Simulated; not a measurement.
# Cr6Os2, PBE: a self-consistent calculation at fixed positions

Program: an electronic-structure code (development build), plane waves with its own PAW datasets. The cell is strained, with displaced atoms. It was generated, and needn't be a real material.

## Input

Lengths are in Å, energies in eV and positions fractional. Keys for the starting density, mixing and convergence are left out.

```yaml
crystal:
  lattice:
    - [4.602073, -0.039193, -0.048773]
    - [-0.039193, 4.74266, 0.024048]
    - [-0.048773, 0.024048, 4.75609]
  atoms:
    - { symbol: Cr, position: [0.240692, 0.95707, 0.523874] }
    - { symbol: Cr, position: [0.509674, 0.751726, 0.038494] }
    - { symbol: Cr, position: [0.758988, 0.011864, 0.504981] }
    - { symbol: Cr, position: [0.558029, 0.247239, 0.961428] }
    - { symbol: Cr, position: [0.012632, 0.495926, 0.739607] }
    - { symbol: Cr, position: [0.991396, 0.558662, 0.240383] }
    - { symbol: Os, position: [0.97629, 0.025375, 0.01254] }
    - { symbol: Os, position: [0.495771, 0.489521, 0.475543] }
kpoints:
  mp_grid: { grid: [4, 4, 4], shift: [0.0, 0.0, 0.5] }
magnetization:
  spin_polarized: false
scf:
  occupations: { method: fermi_dirac }
  lower_state_search: "off"
hamiltonian:
  pseudopotentials: { kind: paw }
  xc: pbe
basis:
  ecutwfc: 420
```

## Result

- Free energy: -43033.8154 eV per cell, -5379.2269 eV per atom (its zero depends on the PAW datasets)
- Energy extrapolated to zero smearing: -43033.6438 eV per cell
- Valence electrons: 116
- k-points at the start of the run: 32
- Spin: not polarised

Electrons near each atom are the smooth valence density's integral over a sphere (radii in Å: Cr 1.40, Os 1.40). The spheres may overlap, only waves up to 11 Å⁻¹ are summed, and the values aren't ionic charges.

| Atom | Electrons |
|---|---|
| Cr 1 | 13.88 |
| Cr 2 | 13.89 |
| Cr 3 | 13.94 |
| Cr 4 | 14.08 |
| Cr 5 | 13.80 |
| Cr 6 | 13.98 |
| Os 7 | 15.26 |
| Os 8 | 15.11 |

Long-wave Fourier components of the smooth valence density, as its integral over the cell times exp(-iG·r), in electrons:

| h k l | d, Å | Re | Im |
|---|---|---|---|
| 0 0 1 | 4.755 | -0.50 | -0.80 |
| 0 1 0 | 4.742 | 0.53 | 3.38 |
| 1 0 0 | 4.601 | 1.95 | 6.09 |
| 0 1 1 | 3.374 | 8.78 | -0.74 |
| 0 1 -1 | 3.341 | -7.57 | -4.50 |
| 1 0 -1 | 3.341 | -2.15 | 4.86 |
| 1 -1 0 | 3.330 | -5.14 | 0.51 |
| 1 1 0 | 3.275 | 7.52 | 4.34 |
| 1 0 1 | 3.273 | 1.48 | 6.77 |
| 1 -1 -1 | 2.756 | -1.73 | 6.69 |
| 1 1 -1 | 2.707 | -0.73 | -0.68 |
| 1 -1 1 | 2.700 | -0.31 | -0.93 |
| 1 1 1 | 2.687 | -2.24 | -2.54 |
| 0 0 2 | 2.378 | 26.8 | -3.78 |

This state isn't known to be the ground state.
